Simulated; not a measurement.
# Sr8O7, r2SCAN: a self-consistent calculation at fixed positions

Program: an electronic-structure code (development build), plane waves with its own PAW datasets. The cell is a crystal's, with a point defect. It was generated, and needn't be a real material.

## Input

Lengths are in Å, energies in eV and positions fractional. Keys for the starting density, mixing and convergence are left out.

```yaml
crystal:
  lattice:
    - [0.0, 5.1617544, 5.1617544]
    - [5.1617544, 0.0, 5.1617544]
    - [5.1617544, 5.1617544, 0.0]
  atoms:
    - { symbol: Sr, position: [0.0, 0.0, 0.0] }
    - { symbol: Sr, position: [0.0, 0.0, 0.5], spin: 0.1667 }
    - { symbol: Sr, position: [0.0, 0.5, 0.0], spin: 0.1667 }
    - { symbol: Sr, position: [0.0, 0.5, 0.5], spin: 0.1667 }
    - { symbol: Sr, position: [0.5, 0.0, 0.0], spin: 0.1667 }
    - { symbol: Sr, position: [0.5, 0.0, 0.5], spin: 0.1667 }
    - { symbol: Sr, position: [0.5, 0.5, 0.0], spin: 0.1667 }
    - { symbol: Sr, position: [0.5, 0.5, 0.5] }
    - { symbol: O, position: [0.25, 0.25, 0.25] }
    - { symbol: O, position: [0.25, 0.25, 0.75] }
    - { symbol: O, position: [0.25, 0.75, 0.25] }
    - { symbol: O, position: [0.25, 0.75, 0.75] }
    - { symbol: O, position: [0.75, 0.25, 0.25] }
    - { symbol: O, position: [0.75, 0.25, 0.75] }
    - { symbol: O, position: [0.75, 0.75, 0.25] }
kpoints:
  mp_grid: { grid: [3, 3, 3], shift: [0.0, 0.0, 0.0] }
magnetization:
  spin_polarized: true
scf:
  occupations: { method: gaussian, width: 0.0597 }
hamiltonian:
  pseudopotentials: { kind: paw }
  xc: r2scan
basis:
  ecutwfc: 500
total_charge: 1
```

## Result

- Free energy: -32453.8397 eV per cell, -2163.5893 eV per atom (its zero depends on the PAW datasets)
- Energy extrapolated to zero smearing: -32453.8397 eV per cell
- Valence electrons: 121
- k-points at the start of the run: 4
- Spin: collinear
- Total spin moment of the cell: about 1.0 μB

Electrons near each atom are the smooth valence density's integral over a sphere (radii in Å: Sr 1.40, O 0.95). The spheres may overlap, only waves up to 11 Å⁻¹ are summed, and the values aren't ionic charges. The spin moments are the program's own, from other spheres that don't overlap.

| Atom | Electrons | Spin moment, μB |
|---|---|---|
| Sr 1 | 8.11 | 0.00 |
| Sr 2 | 8.09 | 0.02 |
| Sr 3 | 8.09 | 0.02 |
| Sr 4 | 8.09 | 0.02 |
| Sr 5 | 8.09 | 0.02 |
| Sr 6 | 8.09 | 0.02 |
| Sr 7 | 8.09 | 0.02 |
| Sr 8 | 8.11 | 0.00 |
| O 9 | 5.63 | 0.04 |
| O 10 | 5.64 | 0.01 |
| O 11 | 5.64 | 0.01 |
| O 12 | 5.64 | 0.01 |
| O 13 | 5.64 | 0.01 |
| O 14 | 5.64 | 0.01 |
| O 15 | 5.64 | 0.01 |

Long-wave Fourier components of the smooth valence density, as its integral over the cell times exp(-iG·r), in electrons:

| h k l | d, Å | Re | Im |
|---|---|---|---|
| 0 0 1 | 5.960 | 0.00 | -5.82 |
| 0 1 0 | 5.960 | 0.00 | -5.82 |
| 1 0 0 | 5.960 | 0.00 | -5.82 |
| 1 1 1 | 5.960 | 0.00 | 5.82 |
| 0 1 1 | 5.162 | 5.81 | 0.00 |
| 1 0 1 | 5.162 | 5.81 | 0.00 |
| 1 1 0 | 5.162 | 5.81 | 0.00 |
| 0 1 -1 | 3.650 | -5.09 | 0.00 |
| 1 0 -1 | 3.650 | -5.09 | 0.00 |
| 1 1 2 | 3.650 | -5.09 | 0.00 |
| 1 2 1 | 3.650 | -5.09 | 0.00 |
| 1 -1 0 | 3.650 | -5.09 | 0.00 |
| 2 1 1 | 3.650 | -5.09 | 0.00 |
| 0 1 2 | 3.113 | 0.00 | 4.66 |

This state isn't known to be the ground state.
